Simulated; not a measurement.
# I6Y2, r2SCAN: a self-consistent calculation at fixed positions

Program: an electronic-structure code (development build), plane waves with its own PAW datasets. The cell is strained, with displaced atoms. It was generated, and needn't be a real material.

## Input

Lengths are in Å, energies in eV and positions fractional. Keys for the starting density, mixing and convergence are left out.

```yaml
crystal:
  lattice:
    - [7.513932, 0.000975, 0.008935]
    - [-3.756121, 6.51305, -0.005092]
    - [-3.748377, 2.170022, 6.981435]
  atoms:
    - { symbol: I, position: [0.048615, 0.537035, 0.245622] }
    - { symbol: I, position: [0.410487, 0.211135, 0.2782] }
    - { symbol: I, position: [0.736163, 0.932165, 0.260964] }
    - { symbol: I, position: [0.916361, 0.398574, 0.738449] }
    - { symbol: I, position: [0.542041, 0.750743, 0.714994] }
    - { symbol: I, position: [0.249394, 0.095381, 0.762568] }
    - { symbol: "Y", position: [0.180399, 0.823187, 0.537856] }
    - { symbol: "Y", position: [0.807677, 0.140385, 0.493829] }
kpoints:
  mp_grid: { grid: [3, 3, 3], shift: [0.0, 0.0, 0.5] }
magnetization:
  spin_polarized: false
scf:
  occupations: { method: gaussian, width: 0.0217 }
  lower_state_search: "off"
hamiltonian:
  pseudopotentials: { kind: paw }
  xc: r2scan
basis:
  ecutwfc: 500
```

## Result

- Free energy: -52899.5130 eV per cell, -6612.4391 eV per atom (its zero depends on the PAW datasets)
- Energy extrapolated to zero smearing: -52899.5130 eV per cell
- Valence electrons: 124
- k-points at the start of the run: 14
- Spin: not polarised

Electrons near each atom are the smooth valence density's integral over a sphere (radii in Å: I 1.40, Y 1.40). The spheres may overlap, only waves up to 11 Å⁻¹ are summed, and the values aren't ionic charges.

| Atom | Electrons |
|---|---|
| I 1 | 15.13 |
| I 2 | 15.19 |
| I 3 | 15.19 |
| I 4 | 15.18 |
| I 5 | 15.26 |
| I 6 | 15.13 |
| Y 7 | 8.82 |
| Y 8 | 8.89 |

Long-wave Fourier components of the smooth valence density, as the integral over the cell of the density times exp(-iG·r), in electrons:

| h k l | d, Å | Re | Im |
|---|---|---|---|
| 0 0 1 | 6.986 | -24.5 | 1.51 |
| 0 1 0 | 6.220 | 12.4 | -6.20 |
| 1 0 0 | 6.220 | 5.69 | -0.87 |
| 1 -1 -1 | 6.212 | 9.25 | -5.27 |
| 1 -1 0 | 5.534 | -16.8 | 5.32 |
| 0 1 1 | 5.532 | -12.8 | -3.17 |
| 1 0 -1 | 5.525 | -9.51 | -1.83 |
| 1 0 1 | 4.086 | 5.97 | -3.11 |
| 0 1 -1 | 4.083 | -4.12 | -0.18 |
| 1 -1 -2 | 4.077 | -6.62 | -8.30 |
| 1 1 0 | 3.760 | -27.0 | -5.76 |
| 1 -2 -1 | 3.759 | -18.7 | -0.36 |
| 2 -1 -1 | 3.757 | -20.4 | -3.89 |
| 1 -1 1 | 3.527 | 5.89 | -1.54 |

This state isn't known to be the ground state.
